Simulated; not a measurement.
# Si2CdSe4, r2SCAN: a self-consistent calculation at fixed positions

Program: an electronic-structure code (development build), plane waves with its own PAW datasets. The cell is a known structure type with other elements put in, at an estimated volume. It was generated, and needn't be a real material.

## Input

Lengths are in Å, energies in eV and positions fractional. Keys for the starting density, mixing and convergence are left out.

```yaml
crystal:
  lattice:
    - [0.0, 5.71897, 0.0]
    - [5.71897, 0.0, 0.0]
    - [2.859485, 2.859485, -5.16615]
  atoms:
    - { symbol: Si, position: [0.5, 0.5, 0.0] }
    - { symbol: Si, position: [0.75, 0.25, 0.5] }
    - { symbol: Cd, position: [0.0, 0.0, 0.0] }
    - { symbol: Se, position: [0.4, 0.41, 0.72] }
    - { symbol: Se, position: [0.59, 0.12, 0.28] }
    - { symbol: Se, position: [0.88, 0.87, 0.72] }
    - { symbol: Se, position: [0.13, 0.6, 0.28] }
kpoints:
  mp_grid: { grid: [4, 4, 4], shift: [0.0, 0.0, 0.0] }
magnetization:
  spin_polarized: false
scf:
  occupations: { method: methfessel_paxton, width: 0.0605 }
  lower_state_search: "off"
hamiltonian:
  pseudopotentials: { kind: paw }
  xc: r2scan
basis:
  ecutwfc: 500
```

## Result

- Free energy: -31459.4055 eV per cell, -4494.2008 eV per atom (its zero depends on the PAW datasets)
- Energy extrapolated to zero smearing: -31459.4049 eV per cell
- Valence electrons: 92
- k-points at the start of the run: 14
- Spin: not polarised

Electrons near each atom are the smooth valence density's integral over a sphere (radii in Å: Si 1.40, Cd 1.40, Se 1.40). The spheres may overlap, only waves up to 11 Å⁻¹ are summed, and the values aren't ionic charges.

| Atom | Electrons |
|---|---|
| Si 1 | 3.38 |
| Si 2 | 3.43 |
| Cd 3 | 18.84 |
| Se 4 | 15.18 |
| Se 5 | 15.18 |
| Se 6 | 15.18 |
| Se 7 | 15.18 |

Long-wave Fourier components of the smooth valence density, as its integral over the cell times exp(-iG·r), in electrons:

| h k l | d, Å | Re | Im |
|---|---|---|---|
| 0 0 1 | 5.166 | 6.73 | 0.00 |
| 0 1 0 | 5.004 | 11.3 | -1.05 |
| 0 1 1 | 5.004 | 11.3 | 1.05 |
| 1 0 0 | 5.004 | 11.3 | 1.05 |
| 1 0 1 | 5.004 | 11.3 | -1.05 |
| 1 1 1 | 4.044 | 16.1 | 0.00 |
| 1 -1 0 | 4.044 | 16.1 | 0.00 |
| 1 1 0 | 3.184 | 16.2 | 44.0 |
| 1 1 2 | 3.184 | 16.2 | -44.0 |
| 1 -1 1 | 3.184 | 16.2 | 44.0 |
| 1 -1 -1 | 3.184 | 16.2 | -44.0 |
| 0 1 2 | 2.950 | 15.9 | -1.47 |
| 0 1 -1 | 2.950 | 15.9 | 1.47 |
| 1 0 2 | 2.950 | 15.9 | 1.47 |

This state isn't known to be the ground state.
